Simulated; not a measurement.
# La2Ni2Mg4, r2SCAN: a self-consistent calculation at fixed positions

Program: an electronic-structure code (development build), plane waves with its own PAW datasets. The cell matches entry 1532041 of the Crystallography Open Database, at 0.992 times its volume per atom.

## Input

Lengths are in Å, energies in eV and positions fractional. Keys for the starting density, mixing and convergence are left out.

```yaml
crystal:
  lattice:
    - [4.215769, 0.0, 0.0]
    - [2.107884, -5.138298, 0.0]
    - [0.0, 0.0, -8.338576]
  atoms:
    - { symbol: La, position: [0.44029, 0.11942, 0.75] }
    - { symbol: La, position: [0.55971, 0.88058, 0.25] }
    - { symbol: Ni, position: [0.72661, 0.54678, 0.75] }
    - { symbol: Ni, position: [0.27339, 0.45322, 0.25] }
    - { symbol: Mg, position: [0.1543, 0.6914, 0.9448] }
    - { symbol: Mg, position: [0.8457, 0.3086, 0.4448] }
    - { symbol: Mg, position: [0.8457, 0.3086, 0.0552] }
    - { symbol: Mg, position: [0.1543, 0.6914, 0.5552] }
kpoints:
  mp_grid: { grid: [5, 4, 2], shift: [0.5, 0.0, 0.5] }
magnetization:
  spin_polarized: false
scf:
  occupations: { method: fermi_dirac }
  lower_state_search: "off"
hamiltonian:
  pseudopotentials: { kind: paw }
  xc: r2scan
basis:
  ecutwfc: 500
```

## Result

- Free energy: -31927.2281 eV per cell, -3990.9035 eV per atom (its zero depends on the PAW datasets)
- Energy extrapolated to zero smearing: -31927.1451 eV per cell
- Valence electrons: 98
- k-points at the start of the run: 11
- Spin: not polarised

Electrons near each atom are the smooth valence density's integral over a sphere (radii in Å: La 1.40, Ni 1.38, Mg 1.40). The spheres may overlap, only waves up to 11 Å⁻¹ are summed, and the values aren't ionic charges.

| Atom | Electrons |
|---|---|
| La 1 | 8.21 |
| La 2 | 8.21 |
| Ni 3 | 17.53 |
| Ni 4 | 17.53 |
| Mg 5 | 8.98 |
| Mg 6 | 8.98 |
| Mg 7 | 8.98 |
| Mg 8 | 8.98 |

Long-wave Fourier components of the smooth valence density, as its integral over the cell times exp(-iG·r), in electrons:

| h k l | d, Å | Re | Im |
|---|---|---|---|
| 0 1 0 | 5.138 | -32.8 | 0.00 |
| 0 1 1 | 4.375 | -10.7 | 0.00 |
| 0 1 -1 | 4.375 | 10.7 | 0.00 |
| 0 0 2 | 4.169 | -18.5 | 0.00 |
| 1 1 0 | 3.900 | 2.82 | 0.00 |
| 1 0 0 | 3.900 | 2.83 | 0.00 |
| 1 1 1 | 3.533 | 16.8 | 0.00 |
| 1 1 -1 | 3.533 | -16.8 | 0.00 |
| 1 0 1 | 3.533 | -16.8 | 0.00 |
| 1 0 -1 | 3.533 | 16.8 | 0.00 |
| 0 1 2 | 3.238 | 12.5 | 0.00 |
| 0 1 -2 | 3.238 | 12.5 | 0.00 |
| 1 1 2 | 2.848 | 22.6 | 0.00 |
| 1 1 -2 | 2.848 | 22.6 | 0.00 |

This state isn't known to be the ground state.
